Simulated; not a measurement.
# Se2K4, r2SCAN: a self-consistent calculation at fixed positions

Program: an electronic-structure code (development build), plane waves with its own PAW datasets. The cell is a crystal's, with a point defect. It was generated, and needn't be a real material. It carries a charge of +1 e.

## Input

Lengths are in Å, energies in eV and positions fractional. Keys for the starting density, mixing and convergence are left out.

```yaml
crystal:
  lattice:
    - [-3.816521, 0.003072, 3.810532]
    - [3.827389, -0.000227, 3.8214]
    - [-0.003299, 7.64585, 0.002844]
  atoms:
    - { symbol: Se, position: [0.994317, 0.996366, 0.993459] }
    - { symbol: K, position: [0.493108, 0.489941, 0.488365] }
    - { symbol: K, position: [0.998695, 0.492584, 0.246066] }
    - { symbol: K, position: [0.513739, 0.994697, 0.761108] }
    - { symbol: K, position: [0.005959, 0.505736, 0.744313] }
    - { symbol: Se, position: [0.498244, 0.998977, 0.245585] }
kpoints:
  mp_grid: { grid: [4, 4, 3], shift: [0.5, 0.0, 0.5] }
magnetization:
  spin_polarized: false
scf:
  occupations: { method: fermi_dirac, width: 0.0302 }
  lower_state_search: "off"
hamiltonian:
  pseudopotentials: { kind: paw }
  xc: r2scan
total_charge: 1
basis:
  ecutwfc: 500
```

## Result

- Free energy: -17133.1462 eV per cell, -2855.5244 eV per atom (its zero depends on the PAW datasets)
- Energy extrapolated to zero smearing: -17133.1369 eV per cell
- Valence electrons: 67
- k-points at the start of the run: 24
- Spin: not polarised

Electrons near each atom are the smooth valence density's integral over a sphere (radii in Å: Se 1.40, K 1.40). The spheres may overlap, only waves up to 11 Å⁻¹ are summed, and the values aren't ionic charges.

| Atom | Electrons |
|---|---|
| Se 1 | 14.83 |
| K 2 | 7.84 |
| K 3 | 7.79 |
| K 4 | 7.83 |
| K 5 | 7.82 |
| Se 6 | 14.73 |

Long-wave Fourier components of the smooth valence density, as the integral over the cell of the density times exp(-iG·r), in electrons:

| h k l | d, Å | Re | Im |
|---|---|---|---|
| 0 0 1 | 7.646 | 8.28 | -7.39 |
| 0 1 0 | 5.409 | 14.5 | 0.13 |
| 1 0 0 | 5.393 | 0.09 | 0.45 |
| 0 1 -1 | 4.416 | 21.2 | 6.27 |
| 0 1 1 | 4.415 | 19.8 | -4.85 |
| 1 0 1 | 4.409 | 18.6 | 8.82 |
| 1 0 -1 | 4.405 | 19.5 | -7.21 |
| 0 0 2 | 3.823 | -12.0 | 1.56 |
| 1 -1 0 | 3.822 | -12.0 | 0.95 |
| 1 1 0 | 3.816 | -12.0 | 1.59 |
| 1 -1 1 | 3.420 | 5.07 | 6.61 |
| 1 -1 -1 | 3.417 | 6.14 | -6.01 |
| 1 1 1 | 3.415 | 4.41 | 6.36 |
| 1 1 -1 | 3.413 | 6.81 | -6.19 |

This state isn't known to be the ground state.
